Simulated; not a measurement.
# W4Sn8, r2SCAN: a self-consistent calculation at fixed positions

Program: an electronic-structure code (development build), plane waves with its own PAW datasets. The cell is disordered. It was generated, and needn't be a real material.

## Input

Lengths are in Å, energies in eV and positions fractional. Keys for the starting density, mixing and convergence are left out.

```yaml
crystal:
  lattice:
    - [6.654541, 1.022063, 0.147239]
    - [0.926652, 7.16456, 0.89656]
    - [-0.381743, 0.056994, 5.76701]
  atoms:
    - { symbol: W, position: [0.733311, 0.551216, 0.74388] }
    - { symbol: W, position: [0.995537, 0.471362, 0.291678] }
    - { symbol: W, position: [0.947094, 0.851111, 0.562935] }
    - { symbol: W, position: [0.972112, 0.086476, 0.09766] }
    - { symbol: Sn, position: [0.592574, 0.422694, 0.184606] }
    - { symbol: Sn, position: [0.582235, 0.2133, 0.814657] }
    - { symbol: Sn, position: [0.156944, 0.315227, 0.771165] }
    - { symbol: Sn, position: [0.595236, 0.821854, 0.09291] }
    - { symbol: Sn, position: [0.227951, 0.706306, 0.032713] }
    - { symbol: Sn, position: [0.336828, 0.566081, 0.519766] }
    - { symbol: Sn, position: [0.44642, 0.93363, 0.629862] }
    - { symbol: Sn, position: [0.358568, 0.168725, 0.207134] }
kpoints:
  mp_grid: { grid: [3, 3, 3], shift: [0.0, 0.5, 0.0] }
magnetization:
  spin_polarized: false
scf:
  occupations: { method: gaussian, width: 0.2419 }
  lower_state_search: "off"
hamiltonian:
  pseudopotentials: { kind: paw }
  xc: r2scan
basis:
  ecutwfc: 500
```

## Result

- Free energy: -89881.4492 eV per cell, -7490.1208 eV per atom (its zero depends on the PAW datasets)
- Energy extrapolated to zero smearing: -89881.3039 eV per cell
- Valence electrons: 168
- k-points at the start of the run: 14
- Spin: not polarised

Electrons near each atom are the smooth valence density's integral over a sphere (radii in Å: W 1.40, Sn 1.40). The spheres may overlap, only waves up to 11 Å⁻¹ are summed, and the values aren't ionic charges.

| Atom | Electrons |
|---|---|
| W 1 | 12.18 |
| W 2 | 12.12 |
| W 3 | 11.93 |
| W 4 | 12.09 |
| Sn 5 | 12.55 |
| Sn 6 | 12.54 |
| Sn 7 | 12.46 |
| Sn 8 | 12.38 |
| Sn 9 | 12.39 |
| Sn 10 | 12.50 |
| Sn 11 | 12.42 |
| Sn 12 | 12.57 |

Long-wave Fourier components of the smooth valence density, as its integral over the cell times exp(-iG·r), in electrons:

| h k l | d, Å | Re | Im |
|---|---|---|---|
| 0 1 0 | 6.923 | -10.9 | -1.72 |
| 1 0 0 | 6.448 | -13.8 | -8.20 |
| 0 0 1 | 5.717 | 10.9 | -0.39 |
| 1 1 0 | 5.579 | -6.04 | 0.78 |
| 0 1 1 | 4.750 | 4.83 | -8.08 |
| 1 0 -1 | 4.459 | -1.03 | 9.68 |
| 1 -1 0 | 4.163 | -0.45 | -1.51 |
| 0 1 -1 | 4.130 | 8.11 | -12.8 |
| 1 0 1 | 4.117 | -8.57 | 0.52 |
| 1 1 1 | 4.085 | 5.05 | -13.3 |
| 1 1 -1 | 3.907 | 8.78 | -2.46 |
| 1 -1 -1 | 3.608 | -1.78 | 4.03 |
| 1 2 0 | 3.494 | -5.64 | 11.8 |
| 0 2 0 | 3.461 | 0.87 | 3.15 |

This state isn't known to be the ground state.
